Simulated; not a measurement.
# Sn2Cl8, BLYP: a self-consistent calculation at fixed positions

Program: an electronic-structure code (development build), plane waves with its own PAW datasets. The cell is a known structure type with other elements put in, at an estimated volume. It was generated, and needn't be a real material.

## Input

Lengths are in Å, energies in eV and positions fractional. Keys for the starting density, mixing and convergence are left out.

```yaml
crystal:
  lattice:
    - [0.0, 5.314437, 0.0]
    - [2.643771, -2.657219, 5.336889]
    - [7.810567, 2.657219, -5.336889]
  atoms:
    - { symbol: Sn, position: [0.25755, 0.75, 0.75] }
    - { symbol: Sn, position: [0.74245, 0.25, 0.25] }
    - { symbol: Cl, position: [0.8758, 0.4295, 0.6879] }
    - { symbol: Cl, position: [0.1342, 0.0705, 0.8121] }
    - { symbol: Cl, position: [0.1242, 0.5705, 0.3121] }
    - { symbol: Cl, position: [0.8658, 0.9295, 0.1879] }
    - { symbol: Cl, position: [0.38, 0.6854, 0.9438] }
    - { symbol: Cl, position: [0.6384, 0.8146, 0.5562] }
    - { symbol: Cl, position: [0.62, 0.3146, 0.0562] }
    - { symbol: Cl, position: [0.3616, 0.1854, 0.4438] }
kpoints:
  mp_grid: { grid: [4, 3, 2], shift: [0.5, 0.0, 0.0] }
magnetization:
  spin_polarized: false
scf:
  occupations: { method: fermi_dirac }
  lower_state_search: "off"
hamiltonian:
  pseudopotentials: { kind: paw }
  xc: blyp
basis:
  ecutwfc: 420
```

## Result

- Free energy: -20766.5944 eV per cell, -2076.6594 eV per atom (its zero depends on the PAW datasets)
- Energy extrapolated to zero smearing: -20766.5944 eV per cell
- Valence electrons: 84
- k-points at the start of the run: 12
- Spin: not polarised

Electrons near each atom are the smooth valence density's integral over a sphere (radii in Å: Sn 1.40, Cl 1.28). The spheres may overlap, only waves up to 11 Å⁻¹ are summed, and the values aren't ionic charges.

| Atom | Electrons |
|---|---|
| Sn 1 | 12.31 |
| Sn 2 | 12.31 |
| Cl 3 | 6.18 |
| Cl 4 | 6.18 |
| Cl 5 | 6.18 |
| Cl 6 | 6.18 |
| Cl 7 | 6.18 |
| Cl 8 | 6.18 |
| Cl 9 | 6.18 |
| Cl 10 | 6.18 |

Long-wave Fourier components of the smooth valence density, as the integral over the cell of the density times exp(-iG·r), in electrons:

| h k l | d, Å | Re | Im |
|---|---|---|---|
| 0 1 -1 | 5.337 | 20.0 | 0.00 |
| 1 0 0 | 4.757 | -0.99 | 0.00 |
| 1 -1 1 | 4.757 | -0.99 | 0.00 |
| 0 1 1 | 4.705 | -20.0 | 0.00 |
| 0 0 2 | 4.684 | -20.0 | 0.00 |
| 1 0 1 | 4.627 | 20.1 | 0.00 |
| 1 -1 0 | 4.627 | -20.1 | 0.00 |
| 1 0 -1 | 3.939 | -20.2 | 0.00 |
| 1 -1 2 | 3.939 | 20.2 | 0.00 |
| 1 0 2 | 3.727 | 0.31 | 0.00 |
| 1 -1 -1 | 3.727 | 0.31 | 0.00 |
| 1 1 0 | 3.176 | 15.8 | 0.00 |
| 1 -2 1 | 3.176 | -15.8 | 0.00 |
| 1 -2 0 | 3.061 | 29.7 | 0.00 |

This state isn't known to be the ground state.
